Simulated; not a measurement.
# Ca2Ge2Au2, r2SCAN: a self-consistent calculation at fixed positions

Program: an electronic-structure code (development build), plane waves with its own PAW datasets. The cell is a known structure type with other elements put in, at an estimated volume. It was generated, and needn't be a real material.

## Input

Lengths are in Å, energies in eV and positions fractional. Keys for the starting density, mixing and convergence are left out.

```yaml
crystal:
  lattice:
    - [-2.255783, 3.692301, 3.841768]
    - [4.511565, 0.0, 0.0]
    - [2.255783, 3.692301, -3.841768]
  atoms:
    - { symbol: Ca, position: [0.5913, 0.5913, 0.4087] }
    - { symbol: Ca, position: [0.2201, 0.7201, 0.7799] }
    - { symbol: Ge, position: [0.64643, 0.32323, 0.99997] }
    - { symbol: Ge, position: [3.0e-05, 0.32323, 0.35357] }
    - { symbol: Au, position: [0.2028, 0.0, 0.2028] }
    - { symbol: Au, position: [0.7972, 0.0, 0.7972] }
kpoints:
  mp_grid: { grid: [4, 5, 4], shift: [0.0, 0.5, 0.0] }
magnetization:
  spin_polarized: false
scf:
  occupations: { method: gaussian, width: 0.1722 }
  lower_state_search: "off"
hamiltonian:
  pseudopotentials: { kind: paw }
  xc: r2scan
basis:
  ecutwfc: 500
```

## Result

- Free energy: -38580.6104 eV per cell, -6430.1017 eV per atom (its zero depends on the PAW datasets)
- Energy extrapolated to zero smearing: -38580.5858 eV per cell
- Valence electrons: 86
- k-points at the start of the run: 27
- Spin: not polarised

Electrons near each atom are the smooth valence density's integral over a sphere (radii in Å: Ca 1.40, Ge 1.40, Au 1.40). The spheres may overlap, only waves up to 11 Å⁻¹ are summed, and the values aren't ionic charges.

| Atom | Electrons |
|---|---|
| Ca 1 | 8.47 |
| Ca 2 | 8.42 |
| Ge 3 | 13.03 |
| Ge 4 | 13.03 |
| Au 5 | 17.97 |
| Au 6 | 17.97 |

Long-wave Fourier components of the smooth valence density, as its integral over the cell times exp(-iG·r), in electrons:

| h k l | d, Å | Re | Im |
|---|---|---|---|
| 0 0 1 | 5.324 | 9.10 | -6.28 |
| 1 0 0 | 5.324 | 9.10 | 6.28 |
| 0 1 0 | 3.890 | 11.6 | -9.45 |
| 1 -1 -1 | 3.890 | 11.6 | -9.45 |
| 1 -1 0 | 3.850 | -1.58 | 0.00 |
| 0 1 1 | 3.850 | -1.58 | 0.00 |
| 1 0 -1 | 3.842 | 11.4 | 8.81 |
| 1 0 1 | 3.692 | -22.9 | 0.00 |
| 0 1 -1 | 2.719 | 18.0 | -9.23 |
| 1 -1 -2 | 2.719 | 18.0 | -9.22 |
| 2 -1 -1 | 2.719 | 18.0 | -9.22 |
| 1 1 0 | 2.719 | 18.0 | -9.23 |
| 0 1 2 | 2.678 | -17.7 | -17.5 |
| 2 -1 0 | 2.678 | -17.7 | 17.5 |

This state isn't known to be the ground state.
